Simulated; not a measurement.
# Ce2Zn4, PBE: a self-consistent calculation at fixed positions

Program: an electronic-structure code (development build), plane waves with its own PAW datasets. The cell is a known structure type with other elements put in, then strained and with its atoms displaced. It was generated, and needn't be a real material.

## Input

Lengths are in Å, energies in eV and positions fractional. Keys for the starting density, mixing and convergence are left out.

```yaml
crystal:
  lattice:
    - [0.006398, 4.063867, 4.056032]
    - [4.103716, -0.008971, 4.071402]
    - [4.097734, 4.073254, -0.002989]
  atoms:
    - { symbol: Ce, position: [0.005583, 0.009693, 0.992981] }
    - { symbol: Ce, position: [0.254096, 0.260124, 0.242386] }
    - { symbol: Zn, position: [0.622327, 0.636781, 0.615374] }
    - { symbol: Zn, position: [0.130141, 0.630783, 0.60667] }
    - { symbol: Zn, position: [0.62248, 0.634952, 0.12072] }
    - { symbol: Zn, position: [0.617921, 0.141936, 0.621957] }
kpoints:
  mp_grid: { grid: [4, 4, 4], shift: [0.5, 0.5, 0.5] }
magnetization:
  spin_polarized: false
scf:
  occupations: { method: fermi_dirac }
  lower_state_search: "off"
hamiltonian:
  pseudopotentials: { kind: paw }
  xc: pbe
basis:
  ecutwfc: 420
```

## Result

- Free energy: -26428.7591 eV per cell, -4404.7932 eV per atom (its zero depends on the PAW datasets)
- Energy extrapolated to zero smearing: -26428.5049 eV per cell
- Valence electrons: 72
- k-points at the start of the run: 32
- Spin: not polarised

Electrons near each atom are the smooth valence density's integral over a sphere (radii in Å: Ce 1.40, Zn 1.40). The spheres may overlap, only waves up to 11 Å⁻¹ are summed, and the values aren't ionic charges.

| Atom | Electrons |
|---|---|
| Ce 1 | 9.32 |
| Ce 2 | 9.33 |
| Zn 3 | 11.11 |
| Zn 4 | 11.11 |
| Zn 5 | 11.11 |
| Zn 6 | 11.11 |

Long-wave Fourier components of the smooth valence density, as the integral over the cell of the density times exp(-iG·r), in electrons:

| h k l | d, Å | Re | Im |
|---|---|---|---|
| 0 1 0 | 4.721 | -6.67 | 6.66 |
| 0 0 1 | 4.712 | -7.43 | 5.72 |
| 1 1 1 | 4.707 | -6.45 | -6.91 |
| 1 0 0 | 4.697 | -7.64 | 5.58 |
| 0 1 1 | 4.098 | 1.84 | -0.02 |
| 1 0 1 | 4.073 | 0.14 | -0.09 |
| 1 1 0 | 4.065 | 0.25 | -0.07 |
| 1 2 1 | 2.890 | 8.43 | 0.30 |
| 1 1 2 | 2.889 | 8.30 | 0.54 |
| 1 -1 0 | 2.889 | 8.43 | 0.38 |
| 0 1 -1 | 2.884 | 8.25 | -1.49 |
| 1 0 -1 | 2.881 | 8.41 | 0.52 |
| 2 1 1 | 2.871 | 8.27 | -0.95 |
| 0 2 1 | 2.471 | 14.5 | 12.6 |

This state isn't known to be the ground state. Spin polarisation was switched off, and a magnetic state may lie much lower.
